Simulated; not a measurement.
# Pt2LaAl3Ag3SI, a composed functional: a self-consistent calculation at fixed positions

Program: an electronic-structure code (development build), plane waves with its own PAW datasets. The cell is a stack of two films. It was generated, and needn't be a real material.

## Input

Lengths are in Å, energies in eV and positions fractional. Keys for the starting density, mixing and convergence are left out.

```yaml
crystal:
  lattice:
    - [4.491936, -0.001855, 0.002565]
    - [0.002117, -5.052265, 1.5e-05]
    - [0.005587, -2.9e-05, 9.83039]
  atoms:
    - { symbol: Pt, position: [0.814774, 0.51678, 0.391385] }
    - { symbol: Pt, position: [0.806961, 0.008151, 0.246063] }
    - { symbol: La, position: [0.804381, 0.543108, 0.095243] }
    - { symbol: Al, position: [0.312449, 0.01382, 0.080731] }
    - { symbol: Al, position: [0.323756, 0.280665, 0.319968] }
    - { symbol: Al, position: [0.313843, 0.780421, 0.320522] }
    - { symbol: Ag, position: [0.985255, 0.716934, 0.853923] }
    - { symbol: Ag, position: [0.979872, 0.225406, 0.598343] }
    - { symbol: Ag, position: [0.47878, 0.700919, 0.617159] }
    - { symbol: S, position: [0.966598, 0.682688, 0.62143] }
    - { symbol: I, position: [0.491417, 0.225245, 0.86117] }
kpoints:
  mp_grid: { grid: [4, 4, 2], shift: [0.5, 0.5, 0.5] }
magnetization:
  spin_polarized: false
scf:
  occupations: { method: fermi_dirac }
  lower_state_search: "off"
hamiltonian:
  pseudopotentials: { kind: paw }
  xc:
    exchange: { pbe: { weight: 1.0, kappa: 1.139, mu: 0.2193 } }
    correlation: lyp
basis:
  ecutwfc: 420
```

## Result

- Free energy: -64098.2937 eV per cell, -5827.1176 eV per atom (its zero depends on the PAW datasets)
- Energy extrapolated to zero smearing: -64098.2404 eV per cell
- Valence electrons: 136
- k-points at the start of the run: 16
- Spin: not polarised

Electrons near each atom are the smooth valence density's integral over a sphere (radii in Å: Pt 1.40, La 1.40, Al 1.40, Ag 1.40, S 1.32, I 1.40). The spheres may overlap, only waves up to 11 Å⁻¹ are summed, and the values aren't ionic charges.

| Atom | Electrons |
|---|---|
| Pt 1 | 17.18 |
| Pt 2 | 17.16 |
| La 3 | 8.44 |
| Al 4 | 2.21 |
| Al 5 | 2.32 |
| Al 6 | 2.37 |
| Ag 7 | 18.24 |
| Ag 8 | 18.13 |
| Ag 9 | 18.34 |
| S 10 | 5.90 |
| I 11 | 15.21 |

Long-wave Fourier components of the smooth valence density, as its integral over the cell times exp(-iG·r), in electrons:

| h k l | d, Å | Re | Im |
|---|---|---|---|
| 0 0 1 | 9.830 | -15.6 | 13.8 |
| 0 1 0 | 5.052 | -10.8 | 8.44 |
| 0 0 2 | 4.915 | -9.93 | 1.51 |
| 0 1 1 | 4.494 | 4.70 | -6.24 |
| 0 1 -1 | 4.494 | 14.1 | 6.37 |
| 1 0 0 | 4.492 | 17.6 | 30.3 |
| 1 0 1 | 4.087 | 15.3 | -9.50 |
| 1 0 -1 | 4.084 | -25.5 | -0.35 |
| 0 1 2 | 3.523 | -14.4 | -9.73 |
| 0 1 -2 | 3.523 | -16.5 | 3.04 |
| 1 1 0 | 3.358 | -2.69 | -2.96 |
| 1 -1 0 | 3.356 | -1.15 | -6.20 |
| 1 0 2 | 3.318 | -6.40 | -4.04 |
| 1 0 -2 | 3.314 | 4.95 | -9.05 |

This state isn't known to be the ground state.
